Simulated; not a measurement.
# CaF6Pd, PBE: a self-consistent calculation at fixed positions

Program: an electronic-structure code (development build), plane waves with its own PAW datasets. The cell is strained, with displaced atoms. It was generated, and needn't be a real material.

## Input

Lengths are in Å, energies in eV and positions fractional. Keys for the starting density, mixing and convergence are left out.

```yaml
crystal:
  lattice:
    - [2.636715, 4.570322, 0.000253]
    - [-2.637231, 4.57062, 0.00371]
    - [-2.640299, 1.52578, 4.944612]
  atoms:
    - { symbol: Ca, position: [0.493655, 0.064383, 0.471996] }
    - { symbol: F, position: [0.307662, 0.801678, 0.844748] }
    - { symbol: F, position: [0.900521, 0.511566, 0.765643] }
    - { symbol: F, position: [0.6781, 0.076881, 0.807218] }
    - { symbol: F, position: [0.763558, 0.127553, 0.230512] }
    - { symbol: F, position: [0.101012, 0.515853, 0.229331] }
    - { symbol: F, position: [0.380604, 0.841458, 0.237099] }
    - { symbol: Pd, position: [0.040864, 0.944344, 0.023682] }
kpoints:
  mp_grid: { grid: [4, 5, 4], shift: [0.0, 0.0, 0.0] }
magnetization:
  spin_polarized: false
scf:
  occupations: { method: methfessel_paxton, width: 0.1797 }
  lower_state_search: "off"
hamiltonian:
  pseudopotentials: { kind: paw }
  xc: pbe
basis:
  ecutwfc: 420
```

## Result

- Free energy: -13639.9268 eV per cell, -1704.9909 eV per atom (its zero depends on the PAW datasets)
- Energy extrapolated to zero smearing: -13639.9268 eV per cell
- Valence electrons: 70
- k-points at the start of the run: 42
- Spin: not polarised

Electrons near each atom are the smooth valence density's integral over a sphere (radii in Å: Ca 1.40, F 0.96, Pd 1.40). The spheres may overlap, only waves up to 11 Å⁻¹ are summed, and the values aren't ionic charges.

| Atom | Electrons |
|---|---|
| Ca 1 | 8.80 |
| F 2 | 6.72 |
| F 3 | 6.59 |
| F 4 | 6.72 |
| F 5 | 6.70 |
| F 6 | 6.75 |
| F 7 | 6.72 |
| Pd 8 | 18.09 |

Long-wave Fourier components of the smooth valence density, as its integral over the cell times exp(-iG·r), in electrons:

| h k l | d, Å | Re | Im |
|---|---|---|---|
| 0 0 1 | 4.942 | 15.8 | -4.86 |
| 0 1 1 | 4.368 | 7.92 | 5.68 |
| 1 1 0 | 4.367 | 8.22 | 4.84 |
| 1 0 0 | 4.365 | 7.51 | -2.00 |
| 1 1 1 | 3.892 | 24.6 | -4.25 |
| 1 0 -1 | 3.890 | 24.1 | -3.06 |
| 0 1 0 | 3.886 | 21.3 | 6.61 |
| 0 1 2 | 2.881 | 12.8 | 2.38 |
| 1 1 -1 | 2.878 | 15.0 | 2.03 |
| 1 0 1 | 2.877 | 9.19 | -4.24 |
| 1 2 1 | 2.638 | 4.24 | -0.03 |
| 2 1 0 | 2.638 | -3.93 | -0.36 |
| 1 -1 -1 | 2.637 | 0.18 | -2.08 |
| 1 1 2 | 2.489 | 7.00 | -0.72 |

This state isn't known to be the ground state.
